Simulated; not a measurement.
# Ge2W, a composed functional with spin-orbit coupling: a self-consistent calculation at fixed positions

Program: an electronic-structure code (development build), plane waves with its own PAW datasets. The cell is a crystal's, with a point defect. It was generated, and needn't be a real material.

## Input

Lengths are in Å, energies in eV and positions fractional. Keys for the starting density, mixing and convergence are left out.

```yaml
crystal:
  lattice:
    - [-0.03209, 3.268346, 0.021292]
    - [3.209094, -0.03209, -0.051246]
    - [1.657345, 1.589525, -4.293025]
  atoms:
    - { symbol: Ge, position: [0.023035, 0.996191, 0.993674] }
    - { symbol: W, position: [0.335693, 0.351666, 0.314848] }
    - { symbol: Ge, position: [0.685506, 0.671813, 0.652453] }
kpoints:
  mp_grid: { grid: [4, 4, 3], shift: [0, 0, 0] }
magnetization:
  noncollinear: true
  spin_orbit: true
scf:
  occupations: { method: cold, width: 0.0548 }
hamiltonian:
  pseudopotentials: { kind: paw_fr }
  xc:
    exchange: pbe
    correlation: pbe
    exx: { coeff: 0.322, omega: 0.206 }
basis:
  ecutwfc: 420
```

## Result

The hybrid ran on the mesh above. Its free energy and density were then corrected to a 6×6×4 mesh, by adding the change that a PBE run showed between the two meshes.

- Free energy: -18976.8381 eV per cell, -6325.6127 eV per atom (its zero depends on the PAW datasets)
- Valence electrons: 42
- k-points at the start of the run: 26
- Spin: spinor wavefunctions, with every site's spin moment under 0.01 μB

Electrons near each atom are the smooth valence density's integral over a sphere (radii in Å: Ge 1.40, W 1.40). The spheres may overlap, only waves up to 11 Å⁻¹ are summed, and the values aren't ionic charges.

| Atom | Electrons |
|---|---|
| Ge 1 | 13.34 |
| W 2 | 12.59 |
| Ge 3 | 13.28 |

Long-wave Fourier components of the smooth valence density, as its integral over the cell times exp(-iG·r), in electrons:

| h k l | d, Å | Re | Im |
|---|---|---|---|
| 0 0 1 | 4.276 | 0.86 | 0.54 |
| 1 0 0 | 3.066 | 1.99 | 1.11 |
| 1 0 1 | 3.040 | 0.20 | -3.28 |
| 0 1 1 | 3.035 | 1.61 | -1.62 |
| 0 1 0 | 2.972 | 0.75 | 2.90 |
| 1 -1 0 | 2.312 | 21.2 | -1.56 |
| 1 1 1 | 2.267 | 20.9 | -1.21 |
| 0 1 2 | 2.165 | 19.8 | 2.46 |
| 1 0 -1 | 2.162 | 19.6 | -3.60 |
| 0 0 2 | 2.138 | 2.13 | -3.53 |
| 1 0 2 | 2.135 | 19.5 | 0.89 |
| 0 1 -1 | 2.098 | 19.1 | -1.99 |
| 1 -1 -1 | 2.061 | 0.52 | -3.69 |
| 1 1 2 | 2.014 | 1.91 | 2.41 |

This state isn't known to be the ground state.
